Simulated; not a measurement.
# Hf8Cd4, r2SCAN: a self-consistent calculation at fixed positions

Program: an electronic-structure code (development build), plane waves with its own PAW datasets. The cell is a slab in vacuum. It was generated, and needn't be a real material.

## Input

Lengths are in Å, energies in eV and positions fractional. Keys for the starting density, mixing and convergence are left out.

```yaml
crystal:
  lattice:
    - [3.434018, 0.0, 0.0]
    - [-0.022105, 3.419506, 0.0]
    - [0.0, 0.0, 35.959303]
  atoms:
    - { symbol: Hf, position: [0.278106, 0.791731, 0.124449] }
    - { symbol: Hf, position: [0.734204, 0.167788, 0.294555] }
    - { symbol: Hf, position: [0.279087, 0.642351, 0.457034] }
    - { symbol: Hf, position: [0.672595, 0.259081, 0.630572] }
    - { symbol: Hf, position: [0.271623, 0.795935, 0.019967] }
    - { symbol: Hf, position: [0.823134, 0.162611, 0.195342] }
    - { symbol: Hf, position: [0.256235, 0.788792, 0.349209] }
    - { symbol: Hf, position: [0.795437, 0.142972, 0.517361] }
    - { symbol: Cd, position: [0.756901, 0.260125, 0.074016] }
    - { symbol: Cd, position: [0.307674, 0.653985, 0.246808] }
    - { symbol: Cd, position: [0.778347, 0.207281, 0.405715] }
    - { symbol: Cd, position: [0.293749, 0.559544, 0.574269] }
kpoints:
  mp_grid: { grid: [5, 5, 1], shift: [0.0, 0.0, 0.0] }
magnetization:
  spin_polarized: false
scf:
  occupations: { method: cold, width: 0.0178 }
  lower_state_search: "off"
hamiltonian:
  pseudopotentials: { kind: paw }
  xc: r2scan
basis:
  ecutwfc: 500
```

## Result

- Free energy: -158931.0014 eV per cell, -13244.2501 eV per atom (its zero depends on the PAW datasets)
- Energy extrapolated to zero smearing: -158931.0017 eV per cell
- Valence electrons: 288
- k-points at the start of the run: 13
- Spin: not polarised

Electrons near each atom are the smooth valence density's integral over a sphere (radii in Å: Hf 1.40, Cd 1.40). The spheres may overlap, only waves up to 11 Å⁻¹ are summed, and the values aren't ionic charges.

| Atom | Electrons |
|---|---|
| Hf 1 | 23.70 |
| Hf 2 | 23.93 |
| Hf 3 | 23.75 |
| Hf 4 | 23.69 |
| Hf 5 | 23.64 |
| Hf 6 | 23.70 |
| Hf 7 | 23.84 |
| Hf 8 | 23.71 |
| Cd 9 | 18.93 |
| Cd 10 | 19.01 |
| Cd 11 | 18.91 |
| Cd 12 | 18.93 |

Long-wave Fourier components of the smooth valence density, as its integral over the cell times exp(-iG·r), in electrons:

| h k l | d, Å | Re | Im |
|---|---|---|---|
| 0 0 1 | 35.959 | -54.0 | -108 |
| 0 0 2 | 17.980 | 31.8 | -42.5 |
| 0 0 3 | 11.986 | 8.25 | 1.19 |
| 0 0 4 | 8.990 | -3.22 | -32.0 |
| 0 0 5 | 7.192 | 9.73 | -26.4 |
| 0 0 6 | 5.993 | 3.08 | 7.06 |
| 0 0 7 | 5.137 | -7.13 | -19.6 |
| 0 0 8 | 4.495 | 17.1 | -5.41 |
| 0 0 9 | 3.995 | 13.3 | 7.39 |
| 0 0 10 | 3.596 | 6.73 | -32.0 |
| 1 0 0 | 3.434 | -12.9 | -2.91 |
| 0 1 0 | 3.420 | 13.6 | -8.14 |
| 1 0 1 | 3.418 | -3.59 | -23.7 |
| 1 0 -1 | 3.418 | 13.1 | -11.8 |

This state isn't known to be the ground state.
